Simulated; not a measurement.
# Se4Ta2Na2, r2SCAN with spin-orbit coupling: a self-consistent calculation at fixed positions

Program: an electronic-structure code (development build), plane waves with its own PAW datasets. The cell is a known structure type with other elements put in, at an estimated volume. It was generated, and needn't be a real material.

## Input

Lengths are in Å, energies in eV and positions fractional. Keys for the starting density, mixing and convergence are left out.

```yaml
crystal:
  lattice:
    - [1.731834, 2.999623, 0.0]
    - [-1.731834, 2.999623, 0.0]
    - [0.0, 0.0, 14.941313]
  atoms:
    - { symbol: Se, position: [0.3333, 0.3334, 0.142] }
    - { symbol: Se, position: [0.6666, 0.6667, 0.642] }
    - { symbol: Se, position: [0.3333, 0.3334, 0.358] }
    - { symbol: Se, position: [0.6667, 0.6667, 0.858] }
    - { symbol: Ta, position: [0.0, 0.0, 0.25] }
    - { symbol: Ta, position: [0.0, 0.0, 0.75] }
    - { symbol: Na, position: [0.0, 0.0, 0.0] }
    - { symbol: Na, position: [0.0, 0.0, 0.5] }
kpoints:
  mp_grid: { grid: [6, 6, 2], shift: [0.0, 0.0, 0.0] }
magnetization:
  noncollinear: true
  spin_orbit: true
scf:
  occupations: { method: fermi_dirac }
hamiltonian:
  pseudopotentials: { kind: paw_fr }
  xc: r2scan
total_charge: 2
basis:
  ecutwfc: 500
```

## Result

- Free energy: -44748.6207 eV per cell, -5593.5776 eV per atom (its zero depends on the PAW datasets)
- Energy extrapolated to zero smearing: -44748.5577 eV per cell
- Valence electrons: 106
- k-points at the start of the run: 26
- Spin: spinor wavefunctions, with every site's spin moment under 0.01 μB

Electrons near each atom are the smooth valence density's integral over a sphere (radii in Å: Se 1.40, Ta 1.40, Na 1.40). The spheres may overlap, only waves up to 11 Å⁻¹ are summed, and the values aren't ionic charges.

| Atom | Electrons |
|---|---|
| Se 1 | 15.19 |
| Se 2 | 15.19 |
| Se 3 | 15.19 |
| Se 4 | 15.19 |
| Ta 5 | 11.15 |
| Ta 6 | 11.15 |
| Na 7 | 8.22 |
| Na 8 | 8.22 |

Long-wave Fourier components of the smooth valence density, as its integral over the cell times exp(-iG·r), in electrons:

| h k l | d, Å | Re | Im |
|---|---|---|---|
| 0 0 2 | 7.471 | -18.7 | 0.00 |
| 0 0 4 | 3.735 | -14.4 | 0.00 |
| 0 1 0 | 3.000 | 4.54 | 0.01 |
| 1 1 0 | 3.000 | 4.54 | 0.00 |
| 1 0 0 | 3.000 | 4.54 | 0.00 |
| 0 1 1 | 2.941 | -29.1 | 0.01 |
| 0 1 -1 | 2.941 | 29.1 | -0.01 |
| 1 1 1 | 2.941 | 29.1 | 0.00 |
| 1 1 -1 | 2.941 | -29.1 | 0.01 |
| 1 0 1 | 2.941 | -29.1 | 0.00 |
| 1 0 -1 | 2.941 | 29.1 | 0.01 |
| 0 1 2 | 2.784 | 5.50 | 0.00 |
| 0 1 -2 | 2.784 | 5.50 | 0.00 |
| 1 1 2 | 2.784 | 5.49 | -0.01 |

A later search on this cell and these settings reached a state 3.5 meV per atom lower, so the state above isn't the ground state.
